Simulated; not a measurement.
# InCs2Cl5Na, r2SCAN: a self-consistent calculation at fixed positions

Program: an electronic-structure code (development build), plane waves with its own PAW datasets. The cell is a crystal's, with a point defect. It was generated, and needn't be a real material.

## Input

Lengths are in Å, energies in eV and positions fractional. Keys for the starting density, mixing and convergence are left out.

```yaml
crystal:
  lattice:
    - [0.001517, 5.191201, 5.203682]
    - [5.212535, -0.001068, 5.206267]
    - [5.209934, 5.191185, 0.001533]
  atoms:
    - { symbol: In, position: [0.509435, 0.524, 0.510312] }
    - { symbol: Cs, position: [0.254892, 0.224511, 0.222109] }
    - { symbol: Cs, position: [0.730491, 0.753095, 0.739211] }
    - { symbol: Cl, position: [0.760197, 0.212824, 0.273043] }
    - { symbol: Cl, position: [0.335806, 0.692625, 0.25534] }
    - { symbol: Cl, position: [0.277265, 0.699206, 0.734908] }
    - { symbol: Cl, position: [0.756488, 0.248326, 0.710289] }
    - { symbol: Cl, position: [0.723674, 0.679015, 0.319951] }
    - { symbol: Na, position: [0.03894, 0.988467, 0.99557] }
kpoints:
  mp_grid: { grid: [3, 3, 3], shift: [0.0, 0.5, 0.5] }
magnetization:
  spin_polarized: false
scf:
  occupations: { method: fermi_dirac }
  lower_state_search: "off"
hamiltonian:
  pseudopotentials: { kind: paw }
  xc: r2scan
basis:
  ecutwfc: 500
```

## Result

- Free energy: -23900.5971 eV per cell, -2655.6219 eV per atom (its zero depends on the PAW datasets)
- Energy extrapolated to zero smearing: -23900.5565 eV per cell
- Valence electrons: 75
- k-points at the start of the run: 14
- Spin: not polarised

Electrons near each atom are the smooth valence density's integral over a sphere (radii in Å: In 1.40, Cs 1.40, Cl 1.28, Na 1.40). The spheres may overlap, only waves up to 11 Å⁻¹ are summed, and the values aren't ionic charges.

| Atom | Electrons |
|---|---|
| In 1 | 12.52 |
| Cs 2 | 6.68 |
| Cs 3 | 6.68 |
| Cl 4 | 6.24 |
| Cl 5 | 6.35 |
| Cl 6 | 6.46 |
| Cl 7 | 6.31 |
| Cl 8 | 6.70 |
| Na 9 | 8.21 |

Long-wave Fourier components of the smooth valence density, as its integral over the cell times exp(-iG·r), in electrons:

| h k l | d, Å | Re | Im |
|---|---|---|---|
| 0 1 0 | 6.009 | -6.71 | 6.92 |
| 1 1 1 | 6.008 | -8.30 | 7.09 |
| 1 0 0 | 6.005 | -8.59 | 5.57 |
| 0 0 1 | 6.005 | -7.87 | -4.57 |
| 0 1 1 | 5.210 | 12.0 | -3.20 |
| 1 1 0 | 5.204 | 23.9 | -7.43 |
| 1 0 1 | 5.192 | 12.5 | -6.19 |
| 1 2 1 | 3.684 | 19.9 | -6.08 |
| 1 0 -1 | 3.681 | 19.5 | -7.60 |
| 1 -1 0 | 3.678 | 12.5 | 4.39 |
| 1 1 2 | 3.677 | 10.3 | -3.90 |
| 0 1 -1 | 3.676 | 21.3 | -2.27 |
| 2 1 1 | 3.675 | 19.9 | -2.23 |
| 0 2 1 | 3.142 | -3.84 | 6.98 |

This state isn't known to be the ground state.
